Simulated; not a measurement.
# Gd3B7Ag2, r2SCAN: a self-consistent calculation at fixed positions

Program: an electronic-structure code (development build), plane waves with its own PAW datasets. The cell is a slab in vacuum. It was generated, and needn't be a real material.

## Input

Lengths are in Å, energies in eV and positions fractional. Keys for the starting density, mixing and convergence are left out.

```yaml
crystal:
  lattice:
    - [5.083096, 0.0, 0.0]
    - [-2.351737, -8.343196, 0.0]
    - [0.0, 0.0, 15.396032]
  atoms:
    - { symbol: Gd, position: [0.169673, 0.008331, 0.07445] }
    - { symbol: Gd, position: [0.278616, 0.410649, 0.119734] }
    - { symbol: Gd, position: [0.900836, 0.56886, 0.027633] }
    - { symbol: B, position: [0.746337, 0.251413, 0.080092] }
    - { symbol: B, position: [0.011234, 0.198629, 0.216652] }
    - { symbol: B, position: [0.483082, 0.193873, 0.239738] }
    - { symbol: B, position: [0.502512, 0.75652, 0.053795] }
    - { symbol: B, position: [0.213541, 0.692059, 0.185455] }
    - { symbol: B, position: [0.746514, 0.720112, 0.158242] }
    - { symbol: B, position: [0.8475, 0.461104, 0.229408] }
    - { symbol: Ag, position: [0.601704, 0.996503, 0.166401] }
    - { symbol: Ag, position: [0.024918, 0.894457, 0.248474] }
kpoints:
  mp_grid: { grid: [4, 2, 1], shift: [0.5, 0.0, 0.0] }
magnetization:
  spin_polarized: false
scf:
  occupations: { method: gaussian, width: 0.038 }
  lower_state_search: standard
hamiltonian:
  pseudopotentials: { kind: paw }
  xc: r2scan
basis:
  ecutwfc: 500
```

## Result

- Free energy: -44300.4060 eV per cell, -3691.7005 eV per atom (its zero depends on the PAW datasets)
- Energy extrapolated to zero smearing: -44300.4023 eV per cell
- Valence electrons: 113
- k-points at the start of the run: 4
- Spin: not polarised

Electrons near each atom are the smooth valence density's integral over a sphere (radii in Å: Gd 1.40, B 1.15, Ag 1.40). The spheres may overlap, only waves up to 11 Å⁻¹ are summed, and the values aren't ionic charges.

| Atom | Electrons |
|---|---|
| Gd 1 | 15.86 |
| Gd 2 | 15.92 |
| Gd 3 | 15.88 |
| B 4 | 2.26 |
| B 5 | 2.24 |
| B 6 | 2.12 |
| B 7 | 2.26 |
| B 8 | 2.20 |
| B 9 | 2.36 |
| B 10 | 2.01 |
| Ag 11 | 18.24 |
| Ag 12 | 18.08 |

Long-wave Fourier components of the smooth valence density, as its integral over the cell times exp(-iG·r), in electrons:

| h k l | d, Å | Re | Im |
|---|---|---|---|
| 0 0 1 | 15.396 | 64.3 | -74.0 |
| 0 1 0 | 8.343 | 17.3 | 8.00 |
| 0 0 2 | 7.698 | -7.57 | -61.1 |
| 0 1 1 | 7.335 | 2.97 | -20.6 |
| 0 1 -1 | 7.335 | -6.21 | 24.0 |
| 0 1 2 | 5.658 | -28.6 | -11.0 |
| 0 1 -2 | 5.658 | -20.7 | 5.66 |
| 0 0 3 | 5.132 | -16.6 | -14.6 |
| 1 0 0 | 4.892 | 18.0 | -7.18 |
| 1 -1 0 | 4.831 | 4.46 | -14.7 |
| 1 0 1 | 4.663 | 2.00 | -14.4 |
| 1 0 -1 | 4.663 | 13.0 | 3.30 |
| 1 -1 1 | 4.609 | -5.76 | -13.8 |
| 1 -1 -1 | 4.609 | 3.02 | -2.00 |

This state isn't known to be the ground state.
